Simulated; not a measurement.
# Pt3S4Cs2, PBE: a self-consistent calculation at fixed positions

Program: an electronic-structure code (development build), plane waves with its own PAW datasets. The cell matches entry 1537353 of the Crystallography Open Database, at 1.046 times its volume per atom.

## Input

Lengths are in Å, energies in eV and positions fractional. Keys for the starting density, mixing and convergence are left out.

```yaml
crystal:
  lattice:
    - [-5.512042, 0.0, 3.243273]
    - [5.512042, 0.0, 3.243273]
    - [0.0, 6.902742, 3.243273]
  atoms:
    - { symbol: Pt, position: [0.0, 0.0, 0.0] }
    - { symbol: S, position: [0.719, 0.049, 0.232] }
    - { symbol: S, position: [0.281, 0.951, 0.768] }
    - { symbol: S, position: [0.951, 0.281, 0.768] }
    - { symbol: S, position: [0.049, 0.719, 0.232] }
    - { symbol: Pt, position: [0.0, 0.5, 0.0] }
    - { symbol: Pt, position: [0.5, 0.0, 0.0] }
    - { symbol: Cs, position: [0.658, 0.658, 0.684] }
    - { symbol: Cs, position: [0.342, 0.342, 0.316] }
kpoints:
  mp_grid: { grid: [4, 4, 3], shift: [0.0, 0.0, 0.0] }
magnetization:
  spin_polarized: false
scf:
  occupations: { method: fermi_dirac }
  lower_state_search: "off"
hamiltonian:
  pseudopotentials: { kind: paw }
  xc: pbe
basis:
  ecutwfc: 420
```

## Result

- Free energy: -52525.1561 eV per cell, -5836.1285 eV per atom (its zero depends on the PAW datasets)
- Energy extrapolated to zero smearing: -52525.1544 eV per cell
- Valence electrons: 96
- k-points at the start of the run: 17
- Spin: not polarised

Electrons near each atom are the smooth valence density's integral over a sphere (radii in Å: Pt 1.40, S 1.32, Cs 1.40). The spheres may overlap, only waves up to 11 Å⁻¹ are summed, and the values aren't ionic charges.

| Atom | Electrons |
|---|---|
| Pt 1 | 17.02 |
| S 2 | 5.35 |
| S 3 | 5.35 |
| S 4 | 5.35 |
| S 5 | 5.35 |
| Pt 6 | 16.94 |
| Pt 7 | 16.94 |
| Cs 8 | 6.69 |
| Cs 9 | 6.69 |

Long-wave Fourier components of the smooth valence density, as its integral over the cell times exp(-iG·r), in electrons:

| h k l | d, Å | Re | Im |
|---|---|---|---|
| 0 0 1 | 6.903 | 45.4 | 0.00 |
| 1 -1 0 | 5.512 | -12.0 | 0.00 |
| 0 1 0 | 5.182 | 15.4 | 0.00 |
| 0 1 1 | 5.182 | 15.4 | 0.00 |
| 1 0 0 | 5.182 | 15.4 | 0.00 |
| 1 0 1 | 5.182 | 15.4 | 0.00 |
| 1 -1 1 | 4.307 | -18.7 | 0.00 |
| 1 -1 -1 | 4.307 | -18.7 | 0.00 |
| 0 1 2 | 3.553 | 16.3 | 0.00 |
| 0 1 -1 | 3.553 | 16.3 | 0.00 |
| 1 0 2 | 3.553 | 16.3 | 0.00 |
| 1 0 -1 | 3.553 | 16.3 | 0.00 |
| 0 0 2 | 3.451 | 18.9 | 0.00 |
| 1 1 1 | 3.243 | 6.88 | 0.00 |

This state isn't known to be the ground state.
